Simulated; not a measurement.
# Eu4Cl2N6C2, PBE: a self-consistent calculation at fixed positions

Program: an electronic-structure code (development build), plane waves with its own PAW datasets. The cell is a known structure type with other elements put in, then strained and with its atoms displaced. It was generated, and needn't be a real material.

## Input

Lengths are in Å, energies in eV and positions fractional. Keys for the starting density, mixing and convergence are left out.

```yaml
crystal:
  lattice:
    - [6.727249, 4.914899, -0.101158]
    - [6.688009, -4.859955, -0.108103]
    - [0.061811, -0.002873, -3.991004]
  atoms:
    - { symbol: Eu, position: [0.382018, 0.342774, 0.020717] }
    - { symbol: Eu, position: [0.647837, 0.641532, 0.017033] }
    - { symbol: Eu, position: [0.208387, 0.797153, 0.508859] }
    - { symbol: Eu, position: [0.775049, 0.203695, 0.495707] }
    - { symbol: Cl, position: [0.107662, 0.146759, 0.013857] }
    - { symbol: Cl, position: [0.881659, 0.876519, 0.001472] }
    - { symbol: "N", position: [0.33577, 0.672302, 0.961799] }
    - { symbol: "N", position: [0.659189, 0.350825, 0.040099] }
    - { symbol: "N", position: [0.49137, 0.154049, 0.519891] }
    - { symbol: "N", position: [0.526676, 0.84442, 0.484046] }
    - { symbol: "N", position: [0.151436, 0.497473, 0.46257] }
    - { symbol: "N", position: [0.844763, 0.503399, 0.543295] }
    - { symbol: C, position: [0.489842, 0.990142, 0.474977] }
    - { symbol: C, position: [0.979885, 0.507726, 0.473893] }
kpoints:
  mp_grid: { grid: [3, 3, 5], shift: [0.5, 0.0, 0.0] }
magnetization:
  spin_polarized: false
scf:
  occupations: { method: fermi_dirac }
  lower_state_search: "off"
hamiltonian:
  pseudopotentials: { kind: paw }
  xc: pbe
basis:
  ecutwfc: 420
```

## Result

- Free energy: -40017.9644 eV per cell, -2858.4260 eV per atom (its zero depends on the PAW datasets)
- Energy extrapolated to zero smearing: -40016.3317 eV per cell
- Valence electrons: 120
- k-points at the start of the run: 23
- Spin: not polarised

Electrons near each atom are the smooth valence density's integral over a sphere (radii in Å: Eu 1.40, Cl 1.28, N 1.02, C 1.06). The spheres may overlap, only waves up to 11 Å⁻¹ are summed, and the values aren't ionic charges.

| Atom | Electrons |
|---|---|
| Eu 1 | 14.67 |
| Eu 2 | 14.69 |
| Eu 3 | 14.73 |
| Eu 4 | 14.73 |
| Cl 5 | 6.18 |
| Cl 6 | 6.20 |
| N 7 | 4.67 |
| N 8 | 4.76 |
| N 9 | 5.07 |
| N 10 | 5.47 |
| N 11 | 4.92 |
| N 12 | 5.44 |
| C 13 | 5.10 |
| C 14 | 4.96 |

Long-wave Fourier components of the smooth valence density, as its integral over the cell times exp(-iG·r), in electrons:

| h k l | d, Å | Re | Im |
|---|---|---|---|
| 1 0 0 | 7.930 | -13.5 | 3.24 |
| 0 1 0 | 7.869 | -10.2 | -0.77 |
| 1 1 0 | 6.705 | 14.5 | 0.79 |
| 1 -1 0 | 4.887 | -5.54 | -4.51 |
| 2 1 0 | 4.078 | 21.4 | -2.91 |
| 1 2 0 | 4.053 | 25.9 | 1.45 |
| 0 0 1 | 3.990 | -3.72 | -3.61 |
| 2 0 0 | 3.965 | -15.7 | -1.95 |
| 0 2 0 | 3.934 | -21.0 | 0.03 |
| 1 0 1 | 3.589 | -12.4 | 2.26 |
| 0 1 1 | 3.587 | -16.8 | 0.47 |
| 1 0 -1 | 3.540 | -14.0 | -0.85 |
| 0 1 -1 | 3.531 | -12.0 | -2.42 |
| 1 1 1 | 3.476 | -2.99 | 0.35 |

This state isn't known to be the ground state.
